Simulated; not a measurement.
# F6TeAuO2Rb2, a composed functional: a self-consistent calculation at fixed positions

Program: an electronic-structure code (development build), plane waves with its own PAW datasets. The cell is a crystal's, with a point defect. It was generated, and needn't be a real material.

## Input

Lengths are in Å, energies in eV and positions fractional. Keys for the starting density, mixing and convergence are left out.

```yaml
crystal:
  lattice:
    - [5.089451, -0.081793, 0.072854]
    - [-0.111763, 6.828406, 0.182213]
    - [-2.113525, 0.23719, 7.314371]
  atoms:
    - { symbol: F, position: [0.454085, 0.033073, 0.389603] }
    - { symbol: F, position: [0.578587, 0.541799, 0.623745] }
    - { symbol: Te, position: [0.086885, 0.119567, 0.192546] }
    - { symbol: Au, position: [0.92962, 0.601835, 0.825362] }
    - { symbol: F, position: [0.071129, 0.816306, 0.188274] }
    - { symbol: F, position: [0.954011, 0.306619, 0.80233] }
    - { symbol: O, position: [0.944567, 0.153507, 0.394861] }
    - { symbol: O, position: [0.054335, 0.646614, 0.617057] }
    - { symbol: Rb, position: [0.630756, 0.608514, 0.286628] }
    - { symbol: Rb, position: [0.384066, 0.079861, 0.716416] }
    - { symbol: F, position: [0.687558, 0.183442, 0.072696] }
    - { symbol: F, position: [0.328668, 0.665099, 0.936636] }
kpoints:
  mp_grid: { grid: [4, 3, 3], shift: [0.0, 0.0, 0.5] }
magnetization:
  spin_polarized: false
scf:
  occupations: { method: methfessel_paxton, width: 0.0157 }
  lower_state_search: "off"
hamiltonian:
  pseudopotentials: { kind: paw }
  xc: { exchange: r2scan, correlation: pbe }
basis:
  ecutwfc: 500
```

## Result

- Free energy: -32700.9655 eV per cell, -2725.0805 eV per atom (its zero depends on the PAW datasets)
- Energy extrapolated to zero smearing: -32700.9654 eV per cell
- Valence electrons: 107
- k-points at the start of the run: 19
- Spin: not polarised

Electrons near each atom are the smooth valence density's integral over a sphere (radii in Å: F 0.96, Te 1.40, Au 1.40, O 0.95, Rb 1.40). The spheres may overlap, only waves up to 11 Å⁻¹ are summed, and the values aren't ionic charges.

| Atom | Electrons |
|---|---|
| F 1 | 6.71 |
| F 2 | 6.66 |
| Te 3 | 14.13 |
| Au 4 | 17.93 |
| F 5 | 6.71 |
| F 6 | 6.69 |
| O 7 | 5.60 |
| O 8 | 5.48 |
| Rb 9 | 7.48 |
| Rb 10 | 7.47 |
| F 11 | 6.73 |
| F 12 | 6.70 |

Long-wave Fourier components of the smooth valence density, as its integral over the cell times exp(-iG·r), in electrons:

| h k l | d, Å | Re | Im |
|---|---|---|---|
| 0 0 1 | 7.336 | 7.41 | 2.77 |
| 0 1 0 | 6.818 | -3.04 | 1.32 |
| 0 1 1 | 5.136 | -13.8 | -27.7 |
| 1 0 0 | 4.909 | 19.9 | 1.16 |
| 0 1 -1 | 4.863 | 6.95 | 29.8 |
| 1 0 -1 | 4.689 | 15.3 | -3.48 |
| 1 -1 0 | 4.015 | -7.67 | -14.0 |
| 1 -1 -1 | 3.958 | -16.8 | 23.1 |
| 1 1 0 | 3.953 | 0.08 | -15.1 |
| 1 1 -1 | 3.775 | 13.7 | 25.6 |
| 0 0 2 | 3.668 | -23.3 | 2.89 |
| 1 0 1 | 3.659 | 7.01 | 1.69 |
| 0 2 0 | 3.409 | -0.10 | -46.8 |
| 1 0 -2 | 3.397 | -13.3 | -2.20 |

This state isn't known to be the ground state.
